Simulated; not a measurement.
# Ag2Ga2Se4, PBE: a self-consistent calculation at fixed positions

Program: an electronic-structure code (development build), plane waves with its own PAW datasets. The cell matches entry 1509351 of the Crystallography Open Database, at 1.042 times its volume per atom.

## Input

Lengths are in Å, energies in eV and positions fractional. Keys for the starting density, mixing and convergence are left out.

```yaml
crystal:
  lattice:
    - [0.0, 6.055757, 0.0]
    - [6.055757, 0.0, 0.0]
    - [3.027878, 3.027878, -5.515372]
  atoms:
    - { symbol: Ag, position: [0.0, 0.0, 0.0] }
    - { symbol: Ag, position: [0.75, 0.25, 0.5] }
    - { symbol: Ga, position: [0.5, 0.5, 0.0] }
    - { symbol: Ga, position: [0.25, 0.75, 0.5] }
    - { symbol: Se, position: [0.375, 0.395, 0.75] }
    - { symbol: Se, position: [0.605, 0.125, 0.25] }
    - { symbol: Se, position: [0.875, 0.855, 0.75] }
    - { symbol: Se, position: [0.145, 0.625, 0.25] }
kpoints:
  mp_grid: { grid: [4, 4, 3], shift: [0.5, 0.5, 0.5] }
magnetization:
  spin_polarized: false
scf:
  occupations: { method: fermi_dirac }
  lower_state_search: "off"
hamiltonian:
  pseudopotentials: { kind: paw }
  xc: pbe
basis:
  ecutwfc: 420
```

## Result

- Free energy: -44627.0391 eV per cell, -5578.3799 eV per atom (its zero depends on the PAW datasets)
- Energy extrapolated to zero smearing: -44627.0386 eV per cell
- Valence electrons: 128
- k-points at the start of the run: 16
- Spin: not polarised

Electrons near each atom are the smooth valence density's integral over a sphere (radii in Å: Ag 1.40, Ga 1.40, Se 1.40). The spheres may overlap, only waves up to 11 Å⁻¹ are summed, and the values aren't ionic charges.

| Atom | Electrons |
|---|---|
| Ag 1 | 18.10 |
| Ag 2 | 18.10 |
| Ga 3 | 12.04 |
| Ga 4 | 12.04 |
| Se 5 | 15.10 |
| Se 6 | 15.10 |
| Se 7 | 15.10 |
| Se 8 | 15.10 |

Long-wave Fourier components of the smooth valence density, as its integral over the cell times exp(-iG·r), in electrons:

| h k l | d, Å | Re | Im |
|---|---|---|---|
| 0 1 0 | 5.308 | 2.79 | -2.79 |
| 1 0 0 | 5.308 | 2.79 | 2.79 |
| 0 1 1 | 5.308 | 2.79 | 2.79 |
| 1 0 1 | 5.308 | 2.79 | -2.79 |
| 1 1 0 | 3.382 | 46.5 | 46.4 |
| 1 1 2 | 3.382 | 46.5 | -46.4 |
| 1 -1 1 | 3.382 | 46.5 | 46.4 |
| 1 -1 -1 | 3.382 | 46.5 | -46.4 |
| 0 1 -1 | 3.143 | 5.88 | 5.88 |
| 1 0 -1 | 3.143 | 5.88 | -5.88 |
| 0 1 2 | 3.143 | 5.88 | -5.88 |
| 1 0 2 | 3.143 | 5.88 | 5.88 |
| 0 2 1 | 3.028 | 0.51 | 0.00 |
| 2 0 1 | 3.028 | 0.51 | 0.00 |

This state isn't known to be the ground state.
